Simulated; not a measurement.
# PISr2, a composed functional: a self-consistent calculation at fixed positions

Program: an electronic-structure code (development build), plane waves with its own PAW datasets. The cell is a known structure type with other elements put in, at an estimated volume. It was generated, and needn't be a real material.

## Input

Lengths are in Å, energies in eV and positions fractional. Keys for the starting density, mixing and convergence are left out.

```yaml
crystal:
  lattice:
    - [2.279144, 3.947589, 0.0]
    - [-2.279144, 3.947589, 0.0]
    - [-2.279144, 1.31586, 7.702542]
  atoms:
    - { symbol: P, position: [0.5, 0.0, 0.5] }
    - { symbol: I, position: [0.0, 0.0, 0.0] }
    - { symbol: Sr, position: [0.2313, 0.5374, 0.6939] }
    - { symbol: Sr, position: [0.7687, 0.4626, 0.3061] }
kpoints:
  mp_grid: { grid: [3, 3, 1], shift: [0, 0, 0] }
magnetization:
  spin_polarized: false
scf:
  occupations: { method: fermi_dirac, width: 0.0235 }
hamiltonian:
  pseudopotentials: { kind: paw }
  xc: { exchange: pbesol, correlation: pbesol, exx: { coeff: 0.294 } }
basis:
  ecutwfc: 420
```

## Result

The hybrid ran on the mesh above. Its free energy and density were then corrected to a 5×5×3 mesh, by adding the change that a PBEsol run showed between the two meshes.

- Free energy: -15240.6850 eV per cell, -3810.1712 eV per atom (its zero depends on the PAW datasets)
- Valence electrons: 42
- k-points at the start of the run: 4
- Spin: not polarised

Electrons near each atom are the smooth valence density's integral over a sphere (radii in Å: P 1.39, I 1.40, Sr 1.40). The spheres may overlap, only waves up to 11 Å⁻¹ are summed, and the values aren't ionic charges.

| Atom | Electrons |
|---|---|
| P 1 | 4.49 |
| I 2 | 15.15 |
| Sr 3 | 8.01 |
| Sr 4 | 8.01 |

Long-wave Fourier components of the smooth valence density, as its integral over the cell times exp(-iG·r), in electrons:

| h k l | d, Å | Re | Im |
|---|---|---|---|
| 0 0 1 | 7.702 | 5.02 | 0.00 |
| 0 1 1 | 3.891 | 10.7 | 0.00 |
| 1 0 0 | 3.891 | 10.7 | 0.00 |
| 1 1 0 | 3.891 | 10.7 | 0.00 |
| 0 0 2 | 3.851 | 6.12 | 0.00 |
| 1 0 -1 | 3.736 | 3.58 | 0.00 |
| 1 1 1 | 3.736 | 3.58 | 0.00 |
| 0 1 0 | 3.736 | 3.58 | 0.00 |
| 0 1 2 | 3.259 | 22.1 | 0.00 |
| 1 1 -1 | 3.259 | 22.1 | 0.00 |
| 1 0 1 | 3.259 | 22.1 | 0.00 |
| 1 0 -2 | 3.002 | 13.5 | 0.00 |
| 1 1 2 | 3.002 | 13.5 | 0.00 |
| 0 1 -1 | 3.002 | 13.5 | 0.00 |

This state isn't known to be the ground state.
